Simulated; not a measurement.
# Pd2Ga4Tm2Li4Si2Ba2, a composed functional: a self-consistent calculation at fixed positions

Program: an electronic-structure code (development build), plane waves with its own PAW datasets. The cell is a stack of two films. It was generated, and needn't be a real material.

## Input

Lengths are in Å, energies in eV and positions fractional. Keys for the starting density, mixing and convergence are left out.

```yaml
crystal:
  lattice:
    - [4.57341, -0.027956, -0.046811]
    - [-0.04096, 6.919952, -0.065977]
    - [-0.125387, -0.120619, 12.530966]
  atoms:
    - { symbol: Pd, position: [0.4425, 0.293839, 0.155287] }
    - { symbol: Pd, position: [0.846314, 0.7753, 0.243007] }
    - { symbol: Ga, position: [0.824665, 0.449649, 0.099999] }
    - { symbol: Ga, position: [0.311091, 0.970216, 0.278729] }
    - { symbol: Ga, position: [0.388943, 0.586478, 0.274537] }
    - { symbol: Ga, position: [0.841222, 0.083528, 0.079809] }
    - { symbol: Tm, position: [0.838996, 0.28014, 0.329754] }
    - { symbol: Tm, position: [0.359426, 0.792183, 0.070864] }
    - { symbol: Li, position: [0.906546, 0.899913, 0.567929] }
    - { symbol: Li, position: [0.975, 0.458663, 0.548142] }
    - { symbol: Li, position: [0.359259, 0.883294, 0.4598] }
    - { symbol: Li, position: [0.424546, 0.415325, 0.451455] }
    - { symbol: Si, position: [0.87208, 0.151923, 0.943972] }
    - { symbol: Si, position: [0.343289, 0.658966, 0.608918] }
    - { symbol: Ba, position: [0.889414, 0.663373, 0.840131] }
    - { symbol: Ba, position: [0.404226, 0.157905, 0.745452] }
kpoints:
  mp_grid: { grid: [4, 3, 2], shift: [0.0, 0.0, 0.0] }
magnetization:
  spin_polarized: false
scf:
  occupations: { method: fermi_dirac }
  lower_state_search: standard
hamiltonian:
  pseudopotentials: { kind: paw }
  xc: { exchange: r2scan, correlation: pbe }
basis:
  ecutwfc: 500
```

## Result

- Free energy: -68994.2093 eV per cell, -4312.1381 eV per atom (its zero depends on the PAW datasets)
- Energy extrapolated to zero smearing: -68993.8183 eV per cell
- Valence electrons: 174
- k-points at the start of the run: 14
- Spin: not polarised

Electrons near each atom are the smooth valence density's integral over a sphere (radii in Å: Pd 1.40, Ga 1.40, Tm 1.40, Li 1.40, Si 1.40, Ba 1.40). The spheres may overlap, only waves up to 11 Å⁻¹ are summed, and the values aren't ionic charges.

| Atom | Electrons |
|---|---|
| Pd 1 | 17.56 |
| Pd 2 | 17.30 |
| Ga 3 | 12.28 |
| Ga 4 | 12.06 |
| Ga 5 | 12.15 |
| Ga 6 | 12.73 |
| Tm 7 | 20.82 |
| Tm 8 | 20.82 |
| Li 9 | 2.50 |
| Li 10 | 2.76 |
| Li 11 | 2.74 |
| Li 12 | 2.82 |
| Si 13 | 4.01 |
| Si 14 | 3.11 |
| Ba 15 | 7.35 |
| Ba 16 | 7.34 |

Long-wave Fourier components of the smooth valence density, as its integral over the cell times exp(-iG·r), in electrons:

| h k l | d, Å | Re | Im |
|---|---|---|---|
| 0 0 1 | 12.527 | 31.5 | -78.6 |
| 0 1 0 | 6.919 | -0.26 | 0.36 |
| 0 0 2 | 6.264 | -32.0 | -24.1 |
| 0 1 -1 | 6.106 | 8.60 | 4.98 |
| 0 1 1 | 6.007 | 2.06 | 11.0 |
| 0 1 -2 | 4.689 | -3.86 | 4.90 |
| 0 1 2 | 4.599 | 10.1 | 1.88 |
| 1 0 0 | 4.572 | -8.46 | 9.01 |
| 1 0 -1 | 4.324 | -15.3 | -5.01 |
| 1 0 1 | 4.267 | 0.95 | 8.89 |
| 0 0 3 | 4.176 | 6.81 | -7.72 |
| 1 -1 0 | 3.837 | -21.5 | -5.63 |
| 1 1 0 | 3.793 | 22.5 | -13.3 |
| 1 0 -2 | 3.729 | 12.1 | -18.6 |

This state isn't known to be the ground state.
